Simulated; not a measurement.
# Y4Cu4I2, r2SCAN: a self-consistent calculation at fixed positions

Program: an electronic-structure code (development build), plane waves with its own PAW datasets. The cell is a known structure type with other elements put in, then strained and with its atoms displaced. It was generated, and needn't be a real material.

## Input

Lengths are in Å, energies in eV and positions fractional. Keys for the starting density, mixing and convergence are left out.

```yaml
crystal:
  lattice:
    - [8.277775, -0.234117, -0.090398]
    - [-0.234117, 8.034217, 0.017441]
    - [-0.044342, 0.008555, 3.918079]
  atoms:
    - { symbol: "Y", position: [0.174916, 0.66449, 0.518438] }
    - { symbol: "Y", position: [0.332252, 0.174706, 0.505811] }
    - { symbol: "Y", position: [0.830541, 0.332035, 0.502536] }
    - { symbol: "Y", position: [0.670063, 0.820358, 0.47806] }
    - { symbol: Cu, position: [0.376575, 0.874162, 0.014305] }
    - { symbol: Cu, position: [0.115649, 0.367308, 0.990973] }
    - { symbol: Cu, position: [0.622479, 0.108082, 0.006515] }
    - { symbol: Cu, position: [0.875849, 0.618898, 0.995698] }
    - { symbol: I, position: [0.002672, 0.993433, 0.001033] }
    - { symbol: I, position: [0.501411, 0.508785, 0.028688] }
kpoints:
  mp_grid: { grid: [2, 3, 5], shift: [0.5, 0.0, 0.5] }
magnetization:
  spin_polarized: false
scf:
  occupations: { method: fermi_dirac, width: 0.011 }
  lower_state_search: "off"
hamiltonian:
  pseudopotentials: { kind: paw }
  xc: r2scan
basis:
  ecutwfc: 500
```

## Result

- Free energy: -57021.7346 eV per cell, -5702.1735 eV per atom (its zero depends on the PAW datasets)
- Energy extrapolated to zero smearing: -57021.7337 eV per cell
- Valence electrons: 154
- k-points at the start of the run: 15
- Spin: not polarised

Electrons near each atom are the smooth valence density's integral over a sphere (radii in Å: Y 1.40, Cu 1.40, I 1.40). The spheres may overlap, only waves up to 11 Å⁻¹ are summed, and the values aren't ionic charges.

| Atom | Electrons |
|---|---|
| Y 1 | 8.70 |
| Y 2 | 8.69 |
| Y 3 | 8.69 |
| Y 4 | 8.71 |
| Cu 5 | 18.39 |
| Cu 6 | 18.36 |
| Cu 7 | 18.37 |
| Cu 8 | 18.36 |
| I 9 | 15.06 |
| I 10 | 15.08 |

Long-wave Fourier components of the smooth valence density, as its integral over the cell times exp(-iG·r), in electrons:

| h k l | d, Å | Re | Im |
|---|---|---|---|
| 1 0 0 | 8.266 | 0.14 | 0.43 |
| 0 1 0 | 8.024 | 0.23 | 1.93 |
| 1 -1 0 | 5.930 | -14.8 | 1.98 |
| 1 1 0 | 5.599 | -16.7 | -3.35 |
| 2 0 0 | 4.133 | 12.9 | -0.17 |
| 0 2 0 | 4.012 | 12.6 | -0.40 |
| 0 0 1 | 3.917 | 62.2 | -2.84 |
| 2 -1 0 | 3.763 | 24.8 | -1.58 |
| 1 -2 0 | 3.694 | -26.8 | 0.84 |
| 2 1 0 | 3.591 | -25.1 | -2.91 |
| 1 0 -1 | 3.571 | -0.43 | -4.57 |
| 1 2 0 | 3.531 | 23.5 | 6.56 |
| 0 1 1 | 3.525 | 3.60 | 0.38 |
| 0 1 -1 | 3.515 | 0.56 | 2.53 |

This state isn't known to be the ground state.
